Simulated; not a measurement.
# Yb6C3B2Br3, r2SCAN: a self-consistent calculation at fixed positions

Program: an electronic-structure code (development build), plane waves with its own PAW datasets. The cell is a known structure type with other elements put in, at an estimated volume. It was generated, and needn't be a real material.

## Input

Lengths are in Å, energies in eV and positions fractional. Keys for the starting density, mixing and convergence are left out.

```yaml
crystal:
  lattice:
    - [8.262731, 0.0, 0.0]
    - [0.0, 3.677981, 0.0]
    - [-3.761521, 0.0, 9.067679]
  atoms:
    - { symbol: Yb, position: [0.37219, 0.5, 0.22227] }
    - { symbol: Yb, position: [0.62781, 0.5, 0.77773] }
    - { symbol: Yb, position: [0.28665, 0.0, 0.48357] }
    - { symbol: Yb, position: [0.71335, 0.0, 0.51643] }
    - { symbol: C, position: [0.5, 0.5, 0.5] }
    - { symbol: B, position: [0.0928, 0.0, 0.065] }
    - { symbol: B, position: [0.9072, 0.0, 0.935] }
    - { symbol: Br, position: [0.65045, 0.0, 0.18683] }
    - { symbol: Br, position: [0.34955, 0.0, 0.81317] }
    - { symbol: Br, position: [0.0, 0.5, 0.5] }
    - { symbol: Yb, position: [0.94329, 0.5, 0.16333] }
    - { symbol: Yb, position: [0.05671, 0.5, 0.83667] }
    - { symbol: C, position: [0.1673, 0.0, 0.2264] }
    - { symbol: C, position: [0.8327, 0.0, 0.7736] }
kpoints:
  mp_grid: { grid: [3, 5, 2], shift: [0.5, 0.0, 0.0] }
magnetization:
  spin_polarized: false
scf:
  occupations: { method: fermi_dirac, width: 0.0567 }
  lower_state_search: standard
hamiltonian:
  pseudopotentials: { kind: paw }
  xc: r2scan
basis:
  ecutwfc: 500
```

## Result

- Free energy: -92295.0598 eV per cell, -6592.5043 eV per atom (its zero depends on the PAW datasets)
- Energy extrapolated to zero smearing: -92294.9804 eV per cell
- Valence electrons: 183
- k-points at the start of the run: 12
- Spin: not polarised

Electrons near each atom are the smooth valence density's integral over a sphere (radii in Å: Yb 1.40, C 1.06, B 1.15, Br 1.40). The spheres may overlap, only waves up to 11 Å⁻¹ are summed, and the values aren't ionic charges.

| Atom | Electrons |
|---|---|
| Yb 1 | 22.11 |
| Yb 2 | 22.11 |
| Yb 3 | 22.15 |
| Yb 4 | 22.15 |
| C 5 | 3.63 |
| B 6 | 3.56 |
| B 7 | 3.56 |
| Br 8 | 6.17 |
| Br 9 | 6.17 |
| Br 10 | 6.20 |
| Yb 11 | 22.13 |
| Yb 12 | 22.13 |
| C 13 | 4.05 |
| C 14 | 4.05 |

Long-wave Fourier components of the smooth valence density, as its integral over the cell times exp(-iG·r), in electrons:

| h k l | d, Å | Re | Im |
|---|---|---|---|
| 0 0 1 | 9.068 | -12.9 | 0.00 |
| 1 0 0 | 7.632 | 4.01 | 0.00 |
| 1 0 -1 | 7.401 | 47.5 | 0.00 |
| 1 0 1 | 4.975 | 4.24 | 0.00 |
| 1 0 -2 | 4.785 | -8.26 | 0.00 |
| 0 0 2 | 4.534 | -18.7 | 0.00 |
| 2 0 -1 | 4.128 | -4.89 | 0.00 |
| 2 0 0 | 3.816 | -3.43 | 0.00 |
| 2 0 -2 | 3.700 | -51.9 | 0.00 |
| 0 1 0 | 3.678 | -25.9 | 0.00 |
| 0 1 1 | 3.408 | -46.3 | 0.00 |
| 0 1 -1 | 3.408 | -46.3 | 0.00 |
| 1 0 2 | 3.372 | 13.3 | 0.00 |
| 1 1 0 | 3.313 | -15.5 | 0.00 |

This state isn't known to be the ground state.
